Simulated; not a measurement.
# Sr8O8, PBE +U: a self-consistent calculation at fixed positions

Program: an electronic-structure code (development build), plane waves with its own PAW datasets. The cell is a crystal's, with a point defect. It was generated, and needn't be a real material.

## Input

Lengths are in Å, energies in eV and positions fractional. Keys for the starting density, mixing and convergence are left out.

```yaml
crystal:
  lattice:
    - [0.0, 5.16842434, 5.16842434]
    - [5.16842434, 0.0, 5.16842434]
    - [5.16842434, 5.16842434, 0.0]
  atoms:
    - { symbol: Sr, position: [0.0, 0.0, 0.0] }
    - { symbol: Sr, position: [0.005905354, 0.005905354, 0.494094646] }
    - { symbol: Sr, position: [0.005905354, 0.494094646, 0.005905354] }
    - { symbol: Sr, position: [0.005905354, 0.494094646, 0.494094646] }
    - { symbol: Sr, position: [0.494094646, 0.005905354, 0.005905354] }
    - { symbol: Sr, position: [0.494094646, 0.005905354, 0.494094646] }
    - { symbol: Sr, position: [0.494094646, 0.494094646, 0.005905354] }
    - { symbol: Sr, position: [0.5, 0.5, 0.5] }
    - { symbol: O, position: [0.25, 0.25, 0.25] }
    - { symbol: O, position: [0.25, 0.25, 0.75] }
    - { symbol: O, position: [0.25, 0.75, 0.25] }
    - { symbol: O, position: [0.25, 0.75, 0.75] }
    - { symbol: O, position: [0.75, 0.25, 0.25] }
    - { symbol: O, position: [0.75, 0.25, 0.75] }
    - { symbol: O, position: [0.75, 0.75, 0.25] }
    - { symbol: O, position: [0.75, 0.75, 0.75], spin: 1.0 }
kpoints:
  mp_grid: { grid: [3, 3, 3], shift: [0.0, 0.0, 0.0] }
magnetization:
  spin_polarized: true
scf:
  occupations: { method: fermi_dirac, width: 0.0162 }
hamiltonian:
  pseudopotentials: { kind: paw }
  xc: pbe
  hubbard:
    projectors: all-electron-ortho-atomic
    sites: [{ species: O, l: p, u_eff: 8.39 }]
basis:
  ecutwfc: 420
total_charge: 1
```

## Result

- Free energy: -32909.6591 eV per cell, -2056.8537 eV per atom (its zero depends on the PAW datasets)
- Energy extrapolated to zero smearing: -32909.6591 eV per cell
- Valence electrons: 127
- k-points at the start of the run: 14 (the crystal's symmetry wasn't imposed)
- Spin: collinear
- Total spin moment of the cell: about 1.0 μB

Electrons near each atom are the smooth valence density's integral over a sphere (radii in Å: Sr 1.40, O 0.95). The spheres may overlap, only waves up to 11 Å⁻¹ are summed, and the values aren't ionic charges. The spin moments are the program's own, from other spheres that don't overlap.

| Atom | Electrons | Spin moment, μB |
|---|---|---|
| Sr 1 | 8.08 | 0.00 |
| Sr 2 | 8.07 | 0.00 |
| Sr 3 | 8.07 | 0.00 |
| Sr 4 | 8.07 | 0.00 |
| Sr 5 | 8.07 | 0.00 |
| Sr 6 | 8.07 | 0.00 |
| Sr 7 | 8.07 | 0.00 |
| Sr 8 | 8.08 | 0.00 |
| O 9 | 5.76 | 0.01 |
| O 10 | 5.73 | 0.00 |
| O 11 | 5.73 | 0.00 |
| O 12 | 5.73 | 0.00 |
| O 13 | 5.73 | 0.00 |
| O 14 | 5.73 | 0.00 |
| O 15 | 5.73 | 0.00 |
| O 16 | 5.47 | 0.90 |

Long-wave Fourier components of the smooth valence density, as its integral over the cell times exp(-iG·r), in electrons:

| h k l | d, Å | Re | Im |
|---|---|---|---|
| 0 0 1 | 5.968 | 0.00 | -2.08 |
| 0 1 0 | 5.968 | 0.00 | -2.03 |
| 1 0 0 | 5.968 | 0.00 | -2.03 |
| 1 1 1 | 5.968 | 0.00 | 2.08 |
| 0 1 1 | 5.168 | 0.43 | 0.00 |
| 1 0 1 | 5.168 | 0.43 | 0.00 |
| 1 1 0 | 5.168 | 0.50 | 0.00 |
| 0 1 -1 | 3.655 | -0.30 | 0.00 |
| 1 0 -1 | 3.655 | -0.30 | 0.00 |
| 1 1 2 | 3.655 | -0.35 | 0.00 |
| 1 2 1 | 3.655 | -0.30 | 0.00 |
| 1 -1 0 | 3.655 | -0.11 | 0.00 |
| 2 1 1 | 3.655 | -0.30 | 0.00 |
| 0 1 2 | 3.117 | 0.00 | -0.03 |

This state isn't known to be the ground state.
